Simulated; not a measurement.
# Ir2Cu2O12C4, PBE +U: a self-consistent calculation at fixed positions

Program: an electronic-structure code (development build), plane waves with its own PAW datasets. The cell is a known structure type with other elements put in, at an estimated volume. It was generated, and needn't be a real material.

## Input

Lengths are in Å, energies in eV and positions fractional. Keys for the starting density, mixing and convergence are left out.

```yaml
crystal:
  lattice:
    - [9.17996661, 0.0, 0.0]
    - [-2.29499215, 3.97504248, 0.0]
    - [-2.29499215, 1.32501383, 5.10647765]
  atoms:
    - { symbol: Ir, position: [0.25, 0.5, 0.5], spin: 1.0 }
    - { symbol: Ir, position: [0.75, 0.5, 0.5], spin: 1.0 }
    - { symbol: Cu, position: [0.0, 0.0, 0.0], spin: 1.0 }
    - { symbol: Cu, position: [0.5, 0.0, 0.0], spin: 1.0 }
    - { symbol: O, position: [0.055665, 0.44962, 0.77304] }
    - { symbol: O, position: [0.555665, 0.44962, 0.77304] }
    - { symbol: O, position: [0.27519, 0.88867, 0.77304] }
    - { symbol: O, position: [0.77519, 0.88867, 0.77304] }
    - { symbol: O, position: [0.055665, 0.88867, 0.77304] }
    - { symbol: O, position: [0.555665, 0.88867, 0.77304] }
    - { symbol: O, position: [0.22481, 0.11133, 0.22696] }
    - { symbol: O, position: [0.72481, 0.11133, 0.22696] }
    - { symbol: O, position: [0.444335, 0.55038, 0.22696] }
    - { symbol: O, position: [0.944335, 0.55038, 0.22696] }
    - { symbol: O, position: [0.444335, 0.11133, 0.22696] }
    - { symbol: O, position: [0.944335, 0.11133, 0.22696] }
    - { symbol: C, position: [0.13037, 0.73926, 0.78222] }
    - { symbol: C, position: [0.63037, 0.73926, 0.78222] }
    - { symbol: C, position: [0.36963, 0.26074, 0.21778] }
    - { symbol: C, position: [0.86963, 0.26074, 0.21778] }
kpoints:
  mp_grid: { grid: [3, 5, 4], shift: [0.0, 0.0, 0.0] }
magnetization:
  spin_polarized: true
scf:
  occupations: { method: fermi_dirac }
hamiltonian:
  pseudopotentials: { kind: paw }
  xc: pbe
  hubbard:
    projectors: all-electron-ortho-atomic
    sites: [{ species: Cu, l: d, u_eff: 4.17 }]
basis:
  ecutwfc: 420
```

## Result

- Free energy: -44899.3100 eV per cell, -2244.9655 eV per atom (its zero depends on the PAW datasets)
- Energy extrapolated to zero smearing: -44899.1889 eV per cell
- Valence electrons: 160
- k-points at the start of the run: 31 (the crystal's symmetry wasn't imposed)
- Spin: collinear
- Total spin moment of the cell: about 8.0 μB

Electrons near each atom are the smooth valence density's integral over a sphere (radii in Å: Ir 1.40, Cu 1.40, O 0.95, C 1.06). The spheres may overlap, only waves up to 11 Å⁻¹ are summed, and the values aren't ionic charges. The spin moments are the program's own, from other spheres that don't overlap.

| Atom | Electrons | Spin moment, μB |
|---|---|---|
| Ir 1 | 15.20 | 2.15 |
| Ir 2 | 15.20 | 2.15 |
| Cu 3 | 20.00 | 0.74 |
| Cu 4 | 20.00 | 0.74 |
| O 5 | 6.21 | 0.09 |
| O 6 | 6.22 | 0.08 |
| O 7 | 6.22 | 0.08 |
| O 8 | 6.22 | 0.08 |
| O 9 | 6.22 | 0.08 |
| O 10 | 6.21 | 0.09 |
| O 11 | 6.22 | 0.08 |
| O 12 | 6.22 | 0.08 |
| O 13 | 6.22 | 0.08 |
| O 14 | 6.21 | 0.09 |
| O 15 | 6.21 | 0.09 |
| O 16 | 6.22 | 0.08 |
| C 17 | 7.70 | 0.00 |
| C 18 | 7.70 | 0.00 |
| C 19 | 7.70 | 0.00 |
| C 20 | 7.70 | 0.00 |

Long-wave Fourier components of the smooth valence density, as its integral over the cell times exp(-iG·r), in electrons:

| h k l | d, Å | Re | Im |
|---|---|---|---|
| 0 0 1 | 5.106 | 18.2 | 0.00 |
| 1 -1 0 | 4.187 | 0.04 | 0.00 |
| 1 -1 -1 | 4.187 | -0.04 | 0.00 |
| 0 1 0 | 3.848 | 18.7 | 0.00 |
| 2 -1 -1 | 3.848 | 18.7 | 0.00 |
| 2 0 0 | 3.848 | 18.7 | 0.00 |
| 2 -1 0 | 3.528 | 26.8 | 0.00 |
| 0 1 1 | 3.528 | 26.8 | 0.00 |
| 2 0 -1 | 3.528 | 26.8 | 0.00 |
| 1 1 0 | 2.990 | 0.07 | 0.00 |
| 3 -1 -1 | 2.990 | -0.07 | 0.00 |
| 0 1 -1 | 2.758 | 70.9 | 0.00 |
| 2 -1 -2 | 2.758 | 70.9 | 0.00 |
| 2 0 1 | 2.758 | 70.8 | 0.00 |

This state isn't known to be the ground state.
